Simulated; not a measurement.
# Na4HgAs2, HSE06: a self-consistent calculation at fixed positions

Program: an electronic-structure code (development build), plane waves with its own PAW datasets. The cell is a known structure type with other elements put in, then strained and with its atoms displaced. It was generated, and needn't be a real material.

## Input

Lengths are in Å, energies in eV and positions fractional. Keys for the starting density, mixing and convergence are left out.

```yaml
crystal:
  lattice:
    - [5.121985, -0.03842, 0.039911]
    - [-2.594265, 4.401809, -0.04503]
    - [0.089782, -2.97077, 8.618563]
  atoms:
    - { symbol: Na, position: [0.211217, 0.419858, 0.624066] }
    - { symbol: Na, position: [0.787239, 0.578269, 0.378411] }
    - { symbol: Hg, position: [0.021283, 0.003695, 0.998328] }
    - { symbol: As, position: [0.071516, 0.169789, 0.278022] }
    - { symbol: As, position: [0.921138, 0.811264, 0.719425] }
    - { symbol: Na, position: [0.398553, 0.798913, 0.202928] }
    - { symbol: Na, position: [0.59851, 0.212743, 0.795443] }
kpoints:
  mp_grid: { grid: [3, 3, 1], shift: [0, 0, 0] }
magnetization:
  spin_polarized: false
scf:
  occupations: { method: fermi_dirac }
hamiltonian:
  pseudopotentials: { kind: paw }
  xc: hse06
basis:
  ecutwfc: 420
```

## Result

The hybrid ran on the mesh above. Its free energy and density were then corrected to a 4×4×2 mesh, by adding the change that a PBE run showed between the two meshes.

- Free energy: -29480.6094 eV per cell, -4211.5156 eV per atom (its zero depends on the PAW datasets)
- Valence electrons: 86
- k-points at the start of the run: 5
- Spin: not polarised

Electrons near each atom are the smooth valence density's integral over a sphere (radii in Å: Na 1.40, Hg 1.40, As 1.40). The spheres may overlap, only waves up to 11 Å⁻¹ are summed, and the values aren't ionic charges.

| Atom | Electrons |
|---|---|
| Na 1 | 8.26 |
| Na 2 | 8.26 |
| Hg 3 | 18.77 |
| As 4 | 14.14 |
| As 5 | 14.16 |
| Na 6 | 8.27 |
| Na 7 | 8.27 |

Long-wave Fourier components of the smooth valence density, as its integral over the cell times exp(-iG·r), in electrons:

| h k l | d, Å | Re | Im |
|---|---|---|---|
| 0 0 1 | 8.601 | 6.13 | 0.27 |
| 1 -1 0 | 4.372 | 27.4 | -3.01 |
| 1 0 0 | 4.336 | 29.0 | -1.69 |
| 0 1 -1 | 4.328 | 27.4 | 1.08 |
| 0 0 2 | 4.300 | -19.7 | -0.18 |
| 1 -1 1 | 4.232 | 19.3 | -1.47 |
| 1 0 -1 | 4.149 | 14.4 | -2.24 |
| 0 1 0 | 4.135 | 16.7 | 0.05 |
| 1 0 1 | 3.644 | -3.69 | -2.36 |
| 0 1 -2 | 3.644 | -6.39 | -0.71 |
| 1 -1 -1 | 3.631 | -7.32 | -1.40 |
| 1 -1 2 | 3.403 | 20.1 | -0.24 |
| 1 0 -2 | 3.333 | 19.3 | -1.98 |
| 0 1 1 | 3.322 | 19.9 | -2.04 |

This state isn't known to be the ground state.
